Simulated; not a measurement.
# Sn2Cd2S8Li4, PBE: a self-consistent calculation at fixed positions

Program: an electronic-structure code (development build), plane waves with its own PAW datasets. The cell is strained, with displaced atoms. It was generated, and needn't be a real material.

## Input

Lengths are in Å, energies in eV and positions fractional. Keys for the starting density, mixing and convergence are left out.

```yaml
crystal:
  lattice:
    - [7.866791, 0.055041, -0.058084]
    - [0.048211, 6.912649, -0.073774]
    - [-0.047374, -0.068695, 6.408149]
  atoms:
    - { symbol: Sn, position: [0.491733, 0.165623, 0.807094] }
    - { symbol: Sn, position: [0.008337, 0.84195, 0.314063] }
    - { symbol: Cd, position: [0.503805, 0.846406, 0.301333] }
    - { symbol: Cd, position: [0.990883, 0.151413, 0.798699] }
    - { symbol: S, position: [0.504515, 0.1953, 0.16674] }
    - { symbol: S, position: [0.003917, 0.808914, 0.682511] }
    - { symbol: S, position: [0.500397, 0.852661, 0.687487] }
    - { symbol: S, position: [0.997915, 0.152824, 0.188646] }
    - { symbol: S, position: [0.266682, 0.332682, 0.678512] }
    - { symbol: S, position: [0.229057, 0.658967, 0.189151] }
    - { symbol: S, position: [0.732105, 0.33308, 0.667931] }
    - { symbol: S, position: [0.745293, 0.665689, 0.189575] }
    - { symbol: Li, position: [0.24188, 0.338766, 0.296592] }
    - { symbol: Li, position: [0.254602, 0.654041, 0.783331] }
    - { symbol: Li, position: [0.740034, 0.321236, 0.297859] }
    - { symbol: Li, position: [0.740136, 0.665803, 0.796388] }
kpoints:
  mp_grid: { grid: [3, 3, 3], shift: [0.5, 0.5, 0.0] }
magnetization:
  spin_polarized: false
scf:
  occupations: { method: fermi_dirac }
  lower_state_search: "off"
hamiltonian:
  pseudopotentials: { kind: paw }
  xc: pbe
basis:
  ecutwfc: 420
```

## Result

- Free energy: -36605.4599 eV per cell, -2287.8412 eV per atom (its zero depends on the PAW datasets)
- Energy extrapolated to zero smearing: -36605.4599 eV per cell
- Valence electrons: 128
- k-points at the start of the run: 14
- Spin: not polarised

Electrons near each atom are the smooth valence density's integral over a sphere (radii in Å: Sn 1.40, Cd 1.40, S 1.32, Li 1.40). The spheres may overlap, only waves up to 11 Å⁻¹ are summed, and the values aren't ionic charges.

| Atom | Electrons |
|---|---|
| Sn 1 | 12.63 |
| Sn 2 | 12.49 |
| Cd 3 | 18.83 |
| Cd 4 | 18.78 |
| S 5 | 5.47 |
| S 6 | 5.43 |
| S 7 | 5.49 |
| S 8 | 5.46 |
| S 9 | 5.48 |
| S 10 | 5.44 |
| S 11 | 5.39 |
| S 12 | 5.38 |
| Li 13 | 2.93 |
| Li 14 | 2.93 |
| Li 15 | 3.06 |
| Li 16 | 2.86 |

Long-wave Fourier components of the smooth valence density, as the integral over the cell of the density times exp(-iG·r), in electrons:

| h k l | d, Å | Re | Im |
|---|---|---|---|
| 1 0 0 | 7.866 | -0.94 | 0.38 |
| 0 1 0 | 6.911 | 27.7 | -0.64 |
| 0 0 1 | 6.407 | -1.52 | 0.11 |
| 1 1 0 | 5.227 | 1.57 | -5.98 |
| 1 -1 0 | 5.157 | 0.35 | 7.47 |
| 1 0 -1 | 5.003 | 2.24 | -9.79 |
| 1 0 1 | 4.932 | 2.19 | 10.2 |
| 0 1 -1 | 4.749 | -35.2 | -13.6 |
| 0 1 1 | 4.649 | 34.7 | -12.8 |
| 1 1 -1 | 4.102 | 2.43 | -6.10 |
| 1 -1 1 | 4.029 | 3.02 | 6.55 |
| 1 -1 -1 | 4.005 | 1.67 | -6.26 |
| 1 1 1 | 4.000 | 0.58 | 6.63 |
| 2 0 0 | 3.933 | 41.9 | -1.23 |

This state isn't known to be the ground state.
